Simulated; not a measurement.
# Ca6H6N4, r2SCAN: a self-consistent calculation at fixed positions

Program: an electronic-structure code (development build), plane waves with its own PAW datasets. The cell is a known structure type with other elements put in, then strained and with its atoms displaced. It was generated, and needn't be a real material.

## Input

Lengths are in Å, energies in eV and positions fractional. Keys for the starting density, mixing and convergence are left out.

```yaml
crystal:
  lattice:
    - [6.248344, -0.205863, 0.059669]
    - [-0.216659, 6.711364, 0.047634]
    - [-0.776179, 0.066978, 5.50042]
  atoms:
    - { symbol: Ca, position: [0.063442, 0.249283, 0.317824] }
    - { symbol: Ca, position: [0.938875, 0.750908, 0.682374] }
    - { symbol: H, position: [0.817388, 0.251172, 0.878202] }
    - { symbol: H, position: [0.17931, 0.749772, 0.119061] }
    - { symbol: "N", position: [0.321143, 0.248693, 0.539374] }
    - { symbol: "N", position: [0.672164, 0.750067, 0.457628] }
    - { symbol: Ca, position: [0.242759, 0.248667, 0.856722] }
    - { symbol: Ca, position: [0.75631, 0.7526, 0.144126] }
    - { symbol: "N", position: [0.769483, 0.250554, 0.034009] }
    - { symbol: "N", position: [0.226999, 0.753213, 0.963583] }
    - { symbol: Ca, position: [0.503716, 0.003525, 0.502638] }
    - { symbol: Ca, position: [0.499228, 0.499062, 0.501534] }
    - { symbol: H, position: [0.689196, 0.128174, 0.049138] }
    - { symbol: H, position: [0.31214, 0.633239, 0.947978] }
    - { symbol: H, position: [0.307507, 0.867509, 0.945786] }
    - { symbol: H, position: [0.689899, 0.371242, 0.055554] }
kpoints:
  mp_grid: { grid: [3, 3, 3], shift: [0.0, 0.5, 0.0] }
magnetization:
  spin_polarized: false
scf:
  occupations: { method: gaussian, width: 0.012 }
  lower_state_search: "off"
hamiltonian:
  pseudopotentials: { kind: paw }
  xc: r2scan
basis:
  ecutwfc: 500
```

## Result

- Free energy: -12561.5839 eV per cell, -785.0990 eV per atom (its zero depends on the PAW datasets)
- Energy extrapolated to zero smearing: -12561.5835 eV per cell
- Valence electrons: 86
- k-points at the start of the run: 14
- Spin: not polarised

Electrons near each atom are the smooth valence density's integral over a sphere (radii in Å: Ca 1.40, H 0.66, N 1.02). The spheres may overlap, only waves up to 11 Å⁻¹ are summed, and the values aren't ionic charges.

| Atom | Electrons |
|---|---|
| Ca 1 | 9.09 |
| Ca 2 | 9.01 |
| H 3 | 1.10 |
| H 4 | 1.10 |
| N 5 | 5.23 |
| N 6 | 5.21 |
| Ca 7 | 9.03 |
| Ca 8 | 9.05 |
| N 9 | 5.71 |
| N 10 | 5.76 |
| Ca 11 | 8.87 |
| Ca 12 | 9.17 |
| H 13 | 1.12 |
| H 14 | 0.99 |
| H 15 | 1.22 |
| H 16 | 1.01 |

Long-wave Fourier components of the smooth valence density, as its integral over the cell times exp(-iG·r), in electrons:

| h k l | d, Å | Re | Im |
|---|---|---|---|
| 0 1 0 | 6.700 | 0.37 | -0.21 |
| 1 0 0 | 6.186 | -4.13 | -0.03 |
| 0 0 1 | 5.507 | -9.13 | 0.18 |
| 1 -1 0 | 4.694 | 17.2 | 0.02 |
| 1 1 0 | 4.410 | -16.2 | 0.25 |
| 1 0 -1 | 4.406 | 3.59 | 0.03 |
| 0 1 1 | 4.287 | -0.84 | 0.30 |
| 0 1 -1 | 4.223 | 1.19 | 0.15 |
| 1 0 1 | 3.872 | 22.4 | -0.01 |
| 1 -1 -1 | 3.781 | -23.1 | 0.05 |
| 1 1 -1 | 3.589 | 22.6 | -0.38 |
| 1 -1 1 | 3.395 | -0.17 | -0.48 |
| 0 2 0 | 3.350 | -29.4 | 0.04 |
| 1 1 1 | 3.312 | 0.61 | 0.00 |

This state isn't known to be the ground state.
